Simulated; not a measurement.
# IrO6Ba2Sr, a composed functional: a self-consistent calculation at fixed positions

Program: an electronic-structure code (development build), plane waves with its own PAW datasets. The cell is strained, with displaced atoms. It was generated, and needn't be a real material.

## Input

Lengths are in Å, energies in eV and positions fractional. Keys for the starting density, mixing and convergence are left out.

```yaml
crystal:
  lattice:
    - [6.05028, -0.023713, -0.019355]
    - [2.960501, 5.217843, -0.031275]
    - [2.958427, 1.693985, 4.90558]
  atoms:
    - { symbol: Ir, position: [0.501795, 0.476493, 0.51472] }
    - { symbol: O, position: [0.712642, 0.719042, 0.269626] }
    - { symbol: O, position: [0.265289, 0.729469, 0.719528] }
    - { symbol: O, position: [0.71453, 0.280086, 0.708545] }
    - { symbol: O, position: [0.26579, 0.285077, 0.729722] }
    - { symbol: O, position: [0.280964, 0.717562, 0.285462] }
    - { symbol: O, position: [0.714474, 0.297098, 0.273289] }
    - { symbol: Ba, position: [0.246182, 0.246353, 0.243264] }
    - { symbol: Ba, position: [0.764569, 0.745995, 0.744008] }
    - { symbol: Sr, position: [0.009499, 0.005408, 0.980205] }
kpoints:
  mp_grid: { grid: [4, 4, 4], shift: [0.5, 0.0, 0.5] }
magnetization:
  spin_polarized: false
scf:
  occupations: { method: fermi_dirac, width: 0.01 }
  lower_state_search: "off"
hamiltonian:
  pseudopotentials: { kind: paw }
  xc: { exchange: r2scan, correlation: pbesol }
basis:
  ecutwfc: 500
```

## Result

- Free energy: -30898.4532 eV per cell, -3089.8453 eV per atom (its zero depends on the PAW datasets)
- Energy extrapolated to zero smearing: -30898.4510 eV per cell
- Valence electrons: 83
- k-points at the start of the run: 32
- Spin: not polarised

Electrons near each atom are the smooth valence density's integral over a sphere (radii in Å: Ir 1.40, O 0.95, Ba 1.40, Sr 1.40). The spheres may overlap, only waves up to 11 Å⁻¹ are summed, and the values aren't ionic charges.

| Atom | Electrons |
|---|---|
| Ir 1 | 17.64 |
| O 2 | 5.71 |
| O 3 | 5.74 |
| O 4 | 5.88 |
| O 5 | 5.81 |
| O 6 | 5.73 |
| O 7 | 5.82 |
| Ba 8 | 7.31 |
| Ba 9 | 7.32 |
| Sr 10 | 8.27 |

Long-wave Fourier components of the smooth valence density, as its integral over the cell times exp(-iG·r), in electrons:

| h k l | d, Å | Re | Im |
|---|---|---|---|
| 1 0 0 | 4.974 | -11.3 | -0.65 |
| 0 1 0 | 4.948 | -12.8 | -1.80 |
| 0 0 1 | 4.922 | -12.0 | 1.93 |
| 1 1 1 | 4.879 | -14.8 | -0.64 |
| 1 1 0 | 4.285 | 19.1 | 0.66 |
| 1 0 1 | 4.281 | 19.6 | 0.44 |
| 0 1 1 | 4.244 | 19.2 | 1.31 |
| 1 -1 0 | 3.042 | 13.6 | -2.63 |
| 0 1 -1 | 3.033 | 13.2 | 0.70 |
| 1 0 -1 | 3.031 | 13.0 | -1.56 |
| 2 1 1 | 3.025 | 13.8 | -0.73 |
| 1 2 1 | 2.999 | 13.5 | 2.92 |
| 1 1 2 | 2.987 | 13.5 | 0.56 |
| 2 0 1 | 2.594 | -2.82 | 0.86 |

This state isn't known to be the ground state.
